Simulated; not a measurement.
# I4C2H4, PBE: a self-consistent calculation at fixed positions

Program: an electronic-structure code (development build), plane waves with its own PAW datasets. The cell is disordered. It was generated, and needn't be a real material.

## Input

Lengths are in Å, energies in eV and positions fractional. Keys for the starting density, mixing and convergence are left out.

```yaml
crystal:
  lattice:
    - [5.807515, -0.390032, 1.237215]
    - [-0.342114, 6.363888, 0.760449]
    - [-4.177411, 0.707645, 5.726442]
  atoms:
    - { symbol: I, position: [0.497805, 0.154226, 0.008606] }
    - { symbol: I, position: [0.009516, 0.788845, 0.19729] }
    - { symbol: I, position: [0.663303, 0.772251, 0.518543] }
    - { symbol: I, position: [0.948916, 0.292851, 0.529692] }
    - { symbol: C, position: [0.042615, 0.490305, 0.920795] }
    - { symbol: C, position: [0.358793, 0.392761, 0.317607] }
    - { symbol: H, position: [0.892847, 0.160197, 0.901063] }
    - { symbol: H, position: [0.001533, 0.219651, 0.184361] }
    - { symbol: H, position: [0.602255, 0.53129, 0.149933] }
    - { symbol: H, position: [0.321835, 0.061717, 0.490362] }
kpoints:
  mp_grid: { grid: [4, 3, 3], shift: [0.0, 0.5, 0.5] }
magnetization:
  spin_polarized: false
scf:
  occupations: { method: fermi_dirac, width: 0.0371 }
  lower_state_search: "off"
hamiltonian:
  pseudopotentials: { kind: paw }
  xc: pbe
basis:
  ecutwfc: 420
```

## Result

- Free energy: -30596.7030 eV per cell, -3059.6703 eV per atom (its zero depends on the PAW datasets)
- Energy extrapolated to zero smearing: -30596.6887 eV per cell
- Valence electrons: 80
- k-points at the start of the run: 19
- Spin: not polarised

Electrons near each atom are the smooth valence density's integral over a sphere (radii in Å: I 1.40, C 1.06, H 0.66). The spheres may overlap, only waves up to 11 Å⁻¹ are summed, and the values aren't ionic charges.

| Atom | Electrons |
|---|---|
| I 1 | 14.90 |
| I 2 | 14.87 |
| I 3 | 14.89 |
| I 4 | 14.86 |
| C 5 | 2.85 |
| C 6 | 2.87 |
| H 7 | 0.41 |
| H 8 | 0.42 |
| H 9 | 0.41 |
| H 10 | 0.41 |

Long-wave Fourier components of the smooth valence density, as its integral over the cell times exp(-iG·r), in electrons:

| h k l | d, Å | Re | Im |
|---|---|---|---|
| 0 0 1 | 6.353 | -7.35 | -12.9 |
| 0 1 0 | 6.254 | 4.54 | -1.53 |
| 1 0 0 | 5.423 | 7.49 | 12.4 |
| 1 0 -1 | 5.316 | -6.05 | -7.69 |
| 0 1 1 | 5.001 | 18.9 | -9.90 |
| 1 -1 -1 | 4.445 | 3.03 | -25.0 |
| 1 1 0 | 4.098 | -16.3 | 6.15 |
| 1 -1 0 | 4.096 | -1.12 | -2.56 |
| 0 1 -1 | 4.058 | -2.65 | -4.29 |
| 1 1 -1 | 3.744 | -11.5 | 34.0 |
| 1 0 1 | 3.488 | -12.7 | -18.2 |
| 1 0 -2 | 3.403 | -18.6 | 20.0 |
| 1 -1 -2 | 3.312 | -4.11 | 15.0 |
| 1 1 1 | 3.205 | 16.8 | 20.9 |

This state isn't known to be the ground state.
